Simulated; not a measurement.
# TlSc3B, PBE: a self-consistent calculation at fixed positions

Program: an electronic-structure code (development build), plane waves with its own PAW datasets. The cell is disordered. It was generated, and needn't be a real material.

## Input

Lengths are in Å, energies in eV and positions fractional. Keys for the starting density, mixing and convergence are left out.

```yaml
crystal:
  lattice:
    - [3.959085, 0.054822, 1.528774]
    - [-1.295608, 5.585317, 1.041951]
    - [0.106953, -0.300031, 4.59379]
  atoms:
    - { symbol: Tl, position: [0.014628, 0.590697, 0.903204] }
    - { symbol: Sc, position: [0.087111, 0.113195, 0.915736] }
    - { symbol: Sc, position: [0.380315, 0.907844, 0.340627] }
    - { symbol: Sc, position: [0.322054, 0.410584, 0.29756] }
    - { symbol: B, position: [0.59632, 0.869921, 0.770282] }
kpoints:
  mp_grid: { grid: [5, 3, 4], shift: [0.0, 0.5, 0.0] }
magnetization:
  spin_polarized: false
scf:
  occupations: { method: fermi_dirac }
  lower_state_search: "off"
hamiltonian:
  pseudopotentials: { kind: paw }
  xc: pbe
basis:
  ecutwfc: 420
```

## Result

- Free energy: -18004.4870 eV per cell, -3600.8974 eV per atom (its zero depends on the PAW datasets)
- Energy extrapolated to zero smearing: -18004.3893 eV per cell
- Valence electrons: 49
- k-points at the start of the run: 31
- Spin: not polarised

Electrons near each atom are the smooth valence density's integral over a sphere (radii in Å: Tl 1.40, Sc 1.40, B 1.15). The spheres may overlap, only waves up to 11 Å⁻¹ are summed, and the values aren't ionic charges.

| Atom | Electrons |
|---|---|
| Tl 1 | 11.61 |
| Sc 2 | 9.68 |
| Sc 3 | 9.76 |
| Sc 4 | 9.66 |
| B 5 | 2.44 |

Long-wave Fourier components of the smooth valence density, as its integral over the cell times exp(-iG·r), in electrons:

| h k l | d, Å | Re | Im |
|---|---|---|---|
| 0 1 0 | 5.689 | -0.41 | 1.70 |
| 0 0 1 | 4.193 | 7.98 | -3.04 |
| 1 0 0 | 3.856 | 4.63 | -15.7 |
| 0 1 1 | 3.699 | -4.15 | -0.53 |
| 1 0 1 | 3.662 | 6.66 | 14.9 |
| 1 -1 0 | 3.513 | -1.43 | 1.64 |
| 0 1 -1 | 3.124 | -0.50 | -2.02 |
| 1 -1 1 | 3.115 | 4.28 | -2.54 |
| 1 1 1 | 3.043 | -0.34 | -1.81 |
| 1 1 0 | 2.945 | -7.00 | -1.99 |
| 0 2 0 | 2.844 | 8.62 | 0.26 |
| 0 2 1 | 2.572 | 14.5 | -15.1 |
| 1 -2 0 | 2.527 | -3.46 | 11.8 |
| 1 -1 -1 | 2.406 | 0.00 | -1.19 |

This state isn't known to be the ground state.
